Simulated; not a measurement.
# Cu4S8H4, r2SCAN: a self-consistent calculation at fixed positions

Program: an electronic-structure code (development build), plane waves with its own PAW datasets. The cell is a known structure type with other elements put in, then strained and with its atoms displaced. It was generated, and needn't be a real material.

## Input

Lengths are in Å, energies in eV and positions fractional. Keys for the starting density, mixing and convergence are left out.

```yaml
crystal:
  lattice:
    - [11.819586, -0.020436, 0.019256]
    - [-0.006074, 3.594721, 0.011674]
    - [0.00911, 0.018584, 5.663134]
  atoms:
    - { symbol: Cu, position: [0.441454, 0.230982, 0.400882] }
    - { symbol: Cu, position: [0.057535, 0.754819, 0.894185] }
    - { symbol: Cu, position: [0.944701, 0.252993, 0.104096] }
    - { symbol: Cu, position: [0.553215, 0.747176, 0.613842] }
    - { symbol: S, position: [0.28879, 0.263561, 0.221328] }
    - { symbol: S, position: [0.212068, 0.729132, 0.734361] }
    - { symbol: S, position: [0.789872, 0.256488, 0.270044] }
    - { symbol: S, position: [0.713341, 0.746527, 0.773968] }
    - { symbol: H, position: [0.135043, 0.245376, 0.489954] }
    - { symbol: H, position: [0.371501, 0.738393, 0.011002] }
    - { symbol: H, position: [0.633802, 0.245977, 0.009524] }
    - { symbol: H, position: [0.866097, 0.763203, 0.495025] }
    - { symbol: S, position: [0.464801, 0.227868, 0.739215] }
    - { symbol: S, position: [0.037229, 0.768896, 0.268342] }
    - { symbol: S, position: [0.959145, 0.241453, 0.745117] }
    - { symbol: S, position: [0.543526, 0.758691, 0.223124] }
kpoints:
  mp_grid: { grid: [2, 5, 3], shift: [0.0, 0.5, 0.5] }
magnetization:
  spin_polarized: false
scf:
  occupations: { method: fermi_dirac, width: 0.1388 }
  lower_state_search: "off"
hamiltonian:
  pseudopotentials: { kind: paw }
  xc: r2scan
basis:
  ecutwfc: 500
```

## Result

- Free energy: -33823.2669 eV per cell, -2113.9542 eV per atom (its zero depends on the PAW datasets)
- Energy extrapolated to zero smearing: -33822.9031 eV per cell
- Valence electrons: 128
- k-points at the start of the run: 16
- Spin: not polarised

Electrons near each atom are the smooth valence density's integral over a sphere (radii in Å: Cu 1.40, S 1.32, H 0.66). The spheres may overlap, only waves up to 11 Å⁻¹ are summed, and the values aren't ionic charges.

| Atom | Electrons |
|---|---|
| Cu 1 | 19.44 |
| Cu 2 | 19.30 |
| Cu 3 | 19.41 |
| Cu 4 | 19.31 |
| S 5 | 5.13 |
| S 6 | 5.16 |
| S 7 | 5.14 |
| S 8 | 5.10 |
| H 9 | 0.40 |
| H 10 | 0.40 |
| H 11 | 0.40 |
| H 12 | 0.40 |
| S 13 | 5.69 |
| S 14 | 5.34 |
| S 15 | 5.43 |
| S 16 | 5.23 |

Long-wave Fourier components of the smooth valence density, as its integral over the cell times exp(-iG·r), in electrons:

| h k l | d, Å | Re | Im |
|---|---|---|---|
| 1 0 0 | 11.819 | 0.02 | -0.40 |
| 2 0 0 | 5.910 | 52.7 | 0.50 |
| 0 0 1 | 5.663 | 0.51 | 1.35 |
| 1 0 1 | 5.114 | 46.7 | -0.53 |
| 1 0 -1 | 5.101 | 46.6 | 2.03 |
| 2 0 1 | 4.096 | 25.3 | -0.41 |
| 2 0 -1 | 4.082 | -26.1 | -3.08 |
| 3 0 0 | 3.940 | -0.41 | -0.57 |
| 0 1 0 | 3.595 | 2.12 | 0.08 |
| 1 -1 0 | 3.442 | -1.42 | -0.22 |
| 1 1 0 | 3.436 | -1.26 | -0.91 |
| 3 0 1 | 3.239 | 25.5 | -0.26 |
| 3 0 -1 | 3.229 | 25.4 | 3.94 |
| 2 -1 0 | 3.076 | -43.0 | 0.53 |

This state isn't known to be the ground state.
